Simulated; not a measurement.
# YGa4Ti2, r2SCAN: a self-consistent calculation at fixed positions

Program: an electronic-structure code (development build), plane waves with its own PAW datasets. The cell is strained, with displaced atoms. It was generated, and needn't be a real material.

## Input

Lengths are in Å, energies in eV and positions fractional. Keys for the starting density, mixing and convergence are left out.

```yaml
crystal:
  lattice:
    - [-3.459545, 3.401727, 2.75889]
    - [3.469328, -3.420483, 2.793819]
    - [3.154713, 3.11565, -2.781846]
  atoms:
    - { symbol: "Y", position: [0.975794, 0.002889, 0.986899] }
    - { symbol: Ga, position: [0.348493, 0.280064, 0.56804] }
    - { symbol: Ga, position: [0.307391, 0.747373, 0.024524] }
    - { symbol: Ga, position: [0.682991, 0.695305, 0.363582] }
    - { symbol: Ga, position: [0.717296, 0.308616, 0.97974] }
    - { symbol: Ti, position: [0.734677, 0.199935, 0.481595] }
    - { symbol: Ti, position: [0.272275, 0.789151, 0.499325] }
kpoints:
  mp_grid: { grid: [4, 4, 4], shift: [0.5, 0.0, 0.5] }
magnetization:
  spin_polarized: false
scf:
  occupations: { method: fermi_dirac }
  lower_state_search: "off"
hamiltonian:
  pseudopotentials: { kind: paw }
  xc: r2scan
basis:
  ecutwfc: 500
```

## Result

- Free energy: -24031.6293 eV per cell, -3433.0899 eV per atom (its zero depends on the PAW datasets)
- Energy extrapolated to zero smearing: -24031.5481 eV per cell
- Valence electrons: 87
- k-points at the start of the run: 32
- Spin: not polarised

Electrons near each atom are the smooth valence density's integral over a sphere (radii in Å: Y 1.40, Ga 1.40, Ti 1.40). The spheres may overlap, only waves up to 11 Å⁻¹ are summed, and the values aren't ionic charges.

| Atom | Electrons |
|---|---|
| Y 1 | 9.00 |
| Ga 2 | 12.36 |
| Ga 3 | 12.44 |
| Ga 4 | 12.26 |
| Ga 5 | 12.45 |
| Ti 6 | 11.17 |
| Ti 7 | 11.10 |

Long-wave Fourier components of the smooth valence density, as its integral over the cell times exp(-iG·r), in electrons:

| h k l | d, Å | Re | Im |
|---|---|---|---|
| 1 -1 0 | 4.861 | -9.88 | -3.28 |
| 0 0 1 | 4.430 | -6.70 | -4.50 |
| 0 1 0 | 4.256 | 2.86 | 0.33 |
| 1 0 -1 | 4.243 | 3.00 | 1.43 |
| 0 1 -1 | 4.235 | -11.5 | 1.60 |
| 1 0 0 | 4.207 | -11.4 | 2.67 |
| 1 -1 -1 | 3.301 | -13.4 | 3.48 |
| 1 -1 1 | 3.248 | -6.41 | -0.28 |
| 1 1 -1 | 2.776 | 26.0 | -7.39 |
| 1 -2 0 | 2.687 | 8.71 | 4.27 |
| 2 -1 -1 | 2.673 | 17.4 | 0.18 |
| 1 -2 1 | 2.667 | 11.2 | 4.63 |
| 2 -1 0 | 2.650 | 3.92 | 4.89 |
| 1 0 -2 | 2.528 | 13.7 | -5.73 |

This state isn't known to be the ground state.
